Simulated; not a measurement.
# Zr4Br4, PBE: a self-consistent calculation at fixed positions

Program: an electronic-structure code (development build), plane waves with its own PAW datasets. The cell is strained, with displaced atoms. It was generated, and needn't be a real material.

## Input

Lengths are in Å, energies in eV and positions fractional. Keys for the starting density, mixing and convergence are left out.

```yaml
crystal:
  lattice:
    - [5.453718, 3.105528, 0.007406]
    - [-1.742525, 2.974966, -0.019935]
    - [-1.743701, 0.929493, 9.172602]
  atoms:
    - { symbol: Zr, position: [0.114602, 0.643895, 0.606594] }
    - { symbol: Zr, position: [0.579592, 0.143606, 0.614045] }
    - { symbol: Zr, position: [0.416741, 0.80107, 0.372937] }
    - { symbol: Zr, position: [0.877194, 0.402082, 0.361333] }
    - { symbol: Br, position: [0.169359, 0.45235, 0.174738] }
    - { symbol: Br, position: [0.690399, 0.937232, 0.202695] }
    - { symbol: Br, position: [0.301063, 0.125982, 0.832931] }
    - { symbol: Br, position: [0.868782, 0.647378, 0.850679] }
kpoints:
  mp_grid: { grid: [3, 5, 2], shift: [0.0, 0.0, 0.5] }
magnetization:
  spin_polarized: false
scf:
  occupations: { method: fermi_dirac }
  lower_state_search: "off"
hamiltonian:
  pseudopotentials: { kind: paw }
  xc: pbe
basis:
  ecutwfc: 420
```

## Result

- Free energy: -27873.2904 eV per cell, -3484.1613 eV per atom (its zero depends on the PAW datasets)
- Energy extrapolated to zero smearing: -27873.2462 eV per cell
- Valence electrons: 76
- k-points at the start of the run: 15
- Spin: not polarised

Electrons near each atom are the smooth valence density's integral over a sphere (radii in Å: Zr 1.40, Br 1.40). The spheres may overlap, only waves up to 11 Å⁻¹ are summed, and the values aren't ionic charges.

| Atom | Electrons |
|---|---|
| Zr 1 | 9.95 |
| Zr 2 | 9.92 |
| Zr 3 | 10.17 |
| Zr 4 | 10.27 |
| Br 5 | 6.18 |
| Br 6 | 6.47 |
| Br 7 | 6.14 |
| Br 8 | 6.07 |

Long-wave Fourier components of the smooth valence density, as its integral over the cell times exp(-iG·r), in electrons:

| h k l | d, Å | Re | Im |
|---|---|---|---|
| 0 0 1 | 9.183 | -20.0 | -3.31 |
| 1 0 0 | 6.237 | 0.07 | -0.72 |
| 1 0 -1 | 5.448 | -0.35 | -1.02 |
| 1 0 1 | 4.912 | 7.82 | 0.30 |
| 0 0 2 | 4.592 | -8.65 | 2.66 |
| 1 0 -2 | 3.910 | 2.55 | -2.07 |
| 1 0 2 | 3.516 | -3.39 | -0.78 |
| 0 1 0 | 3.395 | -3.23 | 3.14 |
| 0 1 1 | 3.381 | 3.65 | 1.39 |
| 2 0 0 | 3.118 | 0.93 | 0.52 |
| 0 0 3 | 3.061 | 4.17 | 6.59 |
| 2 0 -1 | 3.058 | -15.2 | 0.26 |
| 0 1 -1 | 3.019 | -0.33 | -4.38 |
| 1 -1 -1 | 3.015 | 2.24 | -2.94 |

This state isn't known to be the ground state.
